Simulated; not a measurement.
# Mn2C2O6, PBE: a self-consistent calculation at fixed positions

Program: an electronic-structure code (development build), plane waves with its own PAW datasets. The cell is strained, with displaced atoms. It was generated, and needn't be a real material.

## Input

Lengths are in Å, energies in eV and positions fractional. Keys for the starting density, mixing and convergence are left out.

```yaml
crystal:
  lattice:
    - [4.877137, 0.001892, 0.001744]
    - [-2.43693, 4.226277, -0.002312]
    - [0.000813, -2.819961, 5.33139]
  atoms:
    - { symbol: Mn, position: [0.984919, 0.006369, 0.019534] }
    - { symbol: Mn, position: [0.476063, 0.989985, 0.468353] }
    - { symbol: C, position: [0.236084, 0.504042, 0.756784] }
    - { symbol: C, position: [0.756865, 0.516426, 0.259556] }
    - { symbol: O, position: [0.521467, 0.508272, 0.743384] }
    - { symbol: O, position: [0.269086, 0.789489, 0.753164] }
    - { symbol: O, position: [0.971553, 0.235733, 0.750871] }
    - { symbol: O, position: [0.488544, 0.498918, 0.250682] }
    - { symbol: O, position: [0.747458, 0.243361, 0.23252] }
    - { symbol: O, position: [0.036605, 0.753076, 0.255683] }
kpoints:
  mp_grid: { grid: [5, 5, 4], shift: [0.5, 0.5, 0.0] }
magnetization:
  spin_polarized: true
scf:
  occupations: { method: fermi_dirac }
hamiltonian:
  pseudopotentials: { kind: paw }
  xc: pbe
basis:
  ecutwfc: 420
```

## Result

- Free energy: -11702.5446 eV per cell, -1170.2545 eV per atom (its zero depends on the PAW datasets)
- Energy extrapolated to zero smearing: -11702.5446 eV per cell
- Valence electrons: 74
- k-points at the start of the run: 51
- Spin: collinear
- Total spin moment of the cell: about 0.0 μB

Electrons near each atom are the smooth valence density's integral over a sphere (radii in Å: Mn 1.40, C 1.06, O 0.95). The spheres may overlap, only waves up to 11 Å⁻¹ are summed, and the values aren't ionic charges. The spin moments are the program's own, from other spheres that don't overlap.

| Atom | Electrons | Spin moment, μB |
|---|---|---|
| Mn 1 | 13.84 | -4.12 |
| Mn 2 | 14.01 | 3.95 |
| C 3 | 5.45 | 0.00 |
| C 4 | 6.19 | 0.00 |
| O 5 | 5.82 | 0.00 |
| O 6 | 5.87 | 0.00 |
| O 7 | 5.92 | 0.00 |
| O 8 | 5.98 | 0.01 |
| O 9 | 6.04 | 0.00 |
| O 10 | 6.01 | 0.01 |

Long-wave Fourier components of the smooth valence density, as its integral over the cell times exp(-iG·r), in electrons:

| h k l | d, Å | Re | Im |
|---|---|---|---|
| 0 0 1 | 5.330 | 0.39 | -3.99 |
| 0 1 -1 | 4.088 | 0.35 | 0.48 |
| 1 0 0 | 4.086 | -0.49 | -0.56 |
| 1 -1 0 | 4.082 | -1.73 | 0.00 |
| 0 1 0 | 3.736 | 10.0 | 0.67 |
| 1 0 -1 | 3.736 | 11.0 | 2.50 |
| 1 -1 1 | 3.736 | 8.39 | 4.05 |
| 0 1 -2 | 2.906 | 31.6 | -1.63 |
| 1 0 1 | 2.905 | 29.5 | 3.13 |
| 1 -1 -1 | 2.902 | 30.1 | 1.61 |
| 0 0 2 | 2.665 | -9.92 | 1.06 |
| 1 -1 2 | 2.551 | 2.52 | -4.62 |
| 1 0 -2 | 2.550 | -0.90 | 4.77 |
| 0 1 1 | 2.550 | 0.45 | -3.40 |

This state isn't known to be the ground state.
